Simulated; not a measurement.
# Cu2N2, a composed functional: a self-consistent calculation at fixed positions

Program: an electronic-structure code (development build), plane waves with its own PAW datasets. The cell is a known structure type with other elements put in, at an estimated volume. It was generated, and needn't be a real material.

## Input

Lengths are in Å, energies in eV and positions fractional. Keys for the starting density, mixing and convergence are left out.

```yaml
crystal:
  lattice:
    - [2.37322125, 1.73422455, 0.0]
    - [2.37322125, -1.73422455, 0.0]
    - [0.86141741, 0.0, -5.12562444]
  atoms:
    - { symbol: Cu, position: [0.5, 0.0, 0.0] }
    - { symbol: Cu, position: [0.0, 0.5, 0.5] }
    - { symbol: "N", position: [0.4184, 0.5816, 0.75] }
    - { symbol: "N", position: [0.5816, 0.4184, 0.25] }
kpoints:
  mp_grid: { grid: [6, 6, 4], shift: [0.0, 0.0, 0.0] }
magnetization:
  spin_polarized: false
scf:
  occupations: { method: fermi_dirac }
  lower_state_search: "off"
hamiltonian:
  pseudopotentials: { kind: paw }
  xc: { exchange: { b88: 0.59, pbe: 0.41 }, correlation: lyp }
basis:
  ecutwfc: 420
```

## Result

- Free energy: -14027.7249 eV per cell, -3506.9312 eV per atom (its zero depends on the PAW datasets)
- Energy extrapolated to zero smearing: -14027.6914 eV per cell
- Valence electrons: 48
- k-points at the start of the run: 47
- Spin: not polarised

Electrons near each atom are the smooth valence density's integral over a sphere (radii in Å: Cu 1.40, N 1.02). The spheres may overlap, only waves up to 11 Å⁻¹ are summed, and the values aren't ionic charges.

| Atom | Electrons |
|---|---|
| Cu 1 | 19.04 |
| Cu 2 | 19.04 |
| N 3 | 4.74 |
| N 4 | 4.74 |

Long-wave Fourier components of the smooth valence density, as its integral over the cell times exp(-iG·r), in electrons:

| h k l | d, Å | Re | Im |
|---|---|---|---|
| 0 1 0 | 2.787 | -5.48 | 0.00 |
| 1 0 0 | 2.787 | -5.48 | 0.00 |
| 0 0 2 | 2.563 | 20.9 | 0.00 |
| 0 1 1 | 2.556 | 23.9 | 0.00 |
| 1 0 1 | 2.556 | -23.9 | 0.00 |
| 0 1 -1 | 2.353 | 28.0 | 0.00 |
| 1 0 -1 | 2.353 | -28.0 | 0.00 |
| 1 1 0 | 2.340 | -20.2 | 0.00 |
| 0 1 2 | 1.987 | 3.52 | 0.00 |
| 1 0 2 | 1.987 | 3.52 | 0.00 |
| 1 1 2 | 1.891 | -25.4 | 0.00 |
| 0 1 -2 | 1.800 | 2.89 | 0.00 |
| 1 0 -2 | 1.800 | 2.89 | 0.00 |
| 1 -1 0 | 1.734 | -18.4 | 0.00 |

This state isn't known to be the ground state.
